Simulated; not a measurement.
# CSiH6, BLYP: a self-consistent calculation at fixed positions

Program: an electronic-structure code (development build), plane waves with its own PAW datasets. The system is an isolated atom, molecule or cluster in a periodic box.

## Input

Lengths are in Å, energies in eV and positions fractional. Keys for the starting density, mixing and convergence are left out.

```yaml
crystal:
  lattice:
    - [12.486298, 0.0, 0.0]
    - [0.0, 11.727341, 0.0]
    - [0.0, 0.0, 12.171955]
  atoms:
    - { symbol: C, position: [0.428250138, 0.523858592, 0.534338905] }
    - { symbol: Si, position: [0.565356055, 0.473429015, 0.48587963] }
    - { symbol: H, position: [0.429973739, 0.528321211, 0.618962909] }
    - { symbol: H, position: [0.413531297, 0.604516796, 0.496778986] }
    - { symbol: H, position: [0.371444485, 0.466437826, 0.499474584] }
    - { symbol: H, position: [0.617976727, 0.415867678, 0.56869387] }
    - { symbol: H, position: [0.555286148, 0.395483204, 0.381037091] }
    - { symbol: H, position: [0.628555515, 0.566263827, 0.460194014] }
kpoints:
  mp_grid: { grid: [1, 1, 1], shift: [0.0, 0.0, 0.0] }
magnetization:
  spin_polarized: false
scf:
  occupations: { method: fermi_dirac }
  lower_state_search: "off"
hamiltonian:
  pseudopotentials: { kind: paw }
  xc: blyp
basis:
  ecutwfc: 420
```

## Result

- Free energy: -987.4933 eV per cell, -123.4367 eV per atom (its zero depends on the PAW datasets)
- Energy extrapolated to zero smearing: -987.4933 eV per cell
- Valence electrons: 14
- k-points at the start of the run: 1
- Spin: not polarised

Electrons near each atom are the smooth valence density's integral over a sphere (radii in Å: C 1.06, Si 1.40, H 0.66). The spheres may overlap, only waves up to 11 Å⁻¹ are summed, and the values aren't ionic charges.

| Atom | Electrons |
|---|---|
| C 1 | 4.61 |
| Si 2 | 4.23 |
| H 3 | 0.94 |
| H 4 | 0.90 |
| H 5 | 0.90 |
| H 6 | 0.80 |
| H 7 | 0.69 |
| H 8 | 0.80 |

Long-wave Fourier components of the smooth valence density, as its integral over the cell times exp(-iG·r), in electrons:

| h k l | d, Å | Re | Im |
|---|---|---|---|
| 1 0 0 | 12.486 | -11.6 | -0.08 |
| 0 0 1 | 12.172 | -12.7 | 0.62 |
| 0 1 0 | 11.727 | -12.6 | -0.19 |
| 1 0 1 | 8.716 | 11.3 | -0.32 |
| 1 0 -1 | 8.716 | 9.57 | 0.68 |
| 1 1 0 | 8.548 | 11.4 | 0.43 |
| 1 -1 0 | 8.548 | 9.49 | 0.08 |
| 0 1 1 | 8.445 | 11.1 | -0.71 |
| 0 1 -1 | 8.445 | 11.8 | 0.71 |
| 1 1 1 | 6.995 | -10.7 | 0.42 |
| 1 1 -1 | 6.995 | -9.87 | -1.07 |
| 1 -1 1 | 6.995 | -9.86 | 0.13 |
| 1 -1 -1 | 6.995 | -7.42 | -0.74 |
| 2 0 0 | 6.243 | 5.87 | 0.52 |

This state isn't known to be the ground state.
